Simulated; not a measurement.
# Yb3O3YN, r2SCAN: a self-consistent calculation at fixed positions

Program: an electronic-structure code (development build), plane waves with its own PAW datasets. The cell is a stack of two films. It was generated, and needn't be a real material.

## Input

Lengths are in Å, energies in eV and positions fractional. Keys for the starting density, mixing and convergence are left out.

```yaml
crystal:
  lattice:
    - [3.372927, -0.024757, 0.018511]
    - [1.707904, -2.975096, -0.010555]
    - [0.063916, 0.078986, 11.829424]
  atoms:
    - { symbol: Yb, position: [0.443838, 0.367001, 0.064222] }
    - { symbol: Yb, position: [0.799362, 0.683181, 0.306074] }
    - { symbol: Yb, position: [0.099701, 0.075212, 0.5146] }
    - { symbol: O, position: [0.154321, 0.053977, 0.176904] }
    - { symbol: O, position: [0.408689, 0.384221, 0.408327] }
    - { symbol: O, position: [0.798816, 0.690038, 0.632799] }
    - { symbol: "Y", position: [0.105407, 0.426913, 0.783178] }
    - { symbol: "N", position: [0.84265, 0.032292, 0.888066] }
kpoints:
  mp_grid: { grid: [6, 6, 2], shift: [0.0, 0.0, 0.0] }
magnetization:
  spin_polarized: false
scf:
  occupations: { method: fermi_dirac }
hamiltonian:
  pseudopotentials: { kind: paw }
  xc: r2scan
basis:
  ecutwfc: 500
```

## Result

- Free energy: -47380.4044 eV per cell, -5922.5506 eV per atom (its zero depends on the PAW datasets)
- Energy extrapolated to zero smearing: -47380.3344 eV per cell
- Valence electrons: 106
- k-points at the start of the run: 40
- Spin: not polarised

Electrons near each atom are the smooth valence density's integral over a sphere (radii in Å: Yb 1.40, O 0.95, Y 1.40, N 1.02). The spheres may overlap, only waves up to 11 Å⁻¹ are summed, and the values aren't ionic charges.

| Atom | Electrons |
|---|---|
| Yb 1 | 22.20 |
| Yb 2 | 22.38 |
| Yb 3 | 22.35 |
| O 4 | 5.70 |
| O 5 | 5.79 |
| O 6 | 5.74 |
| Y 7 | 9.27 |
| N 8 | 4.83 |

Long-wave Fourier components of the smooth valence density, as its integral over the cell times exp(-iG·r), in electrons:

| h k l | d, Å | Re | Im |
|---|---|---|---|
| 0 0 1 | 11.828 | -10.2 | -19.6 |
| 0 0 2 | 5.914 | 10.6 | -2.14 |
| 0 0 3 | 3.943 | -1.45 | -6.09 |
| 0 1 0 | 2.962 | -5.08 | -7.94 |
| 0 0 4 | 2.957 | 8.62 | -32.5 |
| 1 1 0 | 2.950 | -7.55 | 2.02 |
| 1 0 0 | 2.913 | 9.04 | -1.76 |
| 0 1 -1 | 2.883 | -21.1 | -17.1 |
| 0 1 1 | 2.864 | -8.14 | -4.39 |
| 1 1 1 | 2.864 | 8.75 | 30.5 |
| 1 1 -1 | 2.860 | 5.44 | 20.3 |
| 1 0 1 | 2.839 | -16.4 | 6.45 |
| 1 0 -1 | 2.817 | -29.2 | -10.2 |
| 0 1 -2 | 2.663 | 23.6 | -22.2 |

This state isn't known to be the ground state.
